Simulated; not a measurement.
# Ni2Si2O6, BLYP: a self-consistent calculation at fixed positions

Program: an electronic-structure code (development build), plane waves with its own PAW datasets. The cell is a known structure type with other elements put in, at an estimated volume. It was generated, and needn't be a real material.

## Input

Lengths are in Å, energies in eV and positions fractional. Keys for the starting density, mixing and convergence are left out.

```yaml
crystal:
  lattice:
    - [2.34421468, 4.06029128, 0.0]
    - [-2.34421468, 4.06029128, 0.0]
    - [0.0, -2.70686086, 4.8547396]
  atoms:
    - { symbol: Ni, position: [0.0, 0.0, 0.0] }
    - { symbol: Ni, position: [0.5, 0.5, 0.5] }
    - { symbol: Si, position: [0.25, 0.25, 0.75] }
    - { symbol: Si, position: [0.75, 0.75, 0.25] }
    - { symbol: O, position: [0.55172, 0.94828, 0.75] }
    - { symbol: O, position: [0.25, 0.55172, 0.75] }
    - { symbol: O, position: [0.94828, 0.25, 0.75] }
    - { symbol: O, position: [0.44828, 0.05172, 0.25] }
    - { symbol: O, position: [0.75, 0.44828, 0.25] }
    - { symbol: O, position: [0.05172, 0.75, 0.25] }
kpoints:
  mp_grid: { grid: [5, 5, 4], shift: [0.0, 0.0, 0.0] }
magnetization:
  spin_polarized: false
scf:
  occupations: { method: fermi_dirac }
  lower_state_search: "off"
hamiltonian:
  pseudopotentials: { kind: paw }
  xc: blyp
basis:
  ecutwfc: 420
```

## Result

- Free energy: -16386.1530 eV per cell, -1638.6153 eV per atom (its zero depends on the PAW datasets)
- Energy extrapolated to zero smearing: -16386.0001 eV per cell
- Valence electrons: 80
- k-points at the start of the run: 33
- Spin: not polarised

Electrons near each atom are the smooth valence density's integral over a sphere (radii in Å: Ni 1.38, Si 1.40, O 0.95). The spheres may overlap, only waves up to 11 Å⁻¹ are summed, and the values aren't ionic charges.

| Atom | Electrons |
|---|---|
| Ni 1 | 17.84 |
| Ni 2 | 17.84 |
| Si 3 | 9.65 |
| Si 4 | 9.65 |
| O 5 | 6.04 |
| O 6 | 6.04 |
| O 7 | 6.04 |
| O 8 | 6.04 |
| O 9 | 6.04 |
| O 10 | 6.04 |

Long-wave Fourier components of the smooth valence density, as its integral over the cell times exp(-iG·r), in electrons:

| h k l | d, Å | Re | Im |
|---|---|---|---|
| 1 0 -1 | 3.546 | 22.5 | 0.00 |
| 0 1 -1 | 3.546 | 22.5 | 0.00 |
| 1 1 0 | 3.546 | 22.5 | 0.00 |
| 0 1 1 | 2.711 | 30.4 | 0.00 |
| 1 0 1 | 2.711 | 30.4 | 0.00 |
| 1 1 -2 | 2.711 | 30.4 | 0.00 |
| 0 0 2 | 2.427 | -0.41 | 0.00 |
| 1 -1 0 | 2.344 | 13.5 | 0.00 |
| 2 1 -1 | 2.344 | 13.5 | 0.00 |
| 1 2 -1 | 2.344 | 13.5 | 0.00 |
| 1 -1 1 | 2.111 | -16.6 | 0.00 |
| 1 -1 -1 | 2.111 | 16.6 | 0.00 |
| 2 1 0 | 2.111 | 16.6 | 0.00 |
| 2 1 -2 | 2.111 | -16.6 | 0.00 |

This state isn't known to be the ground state.
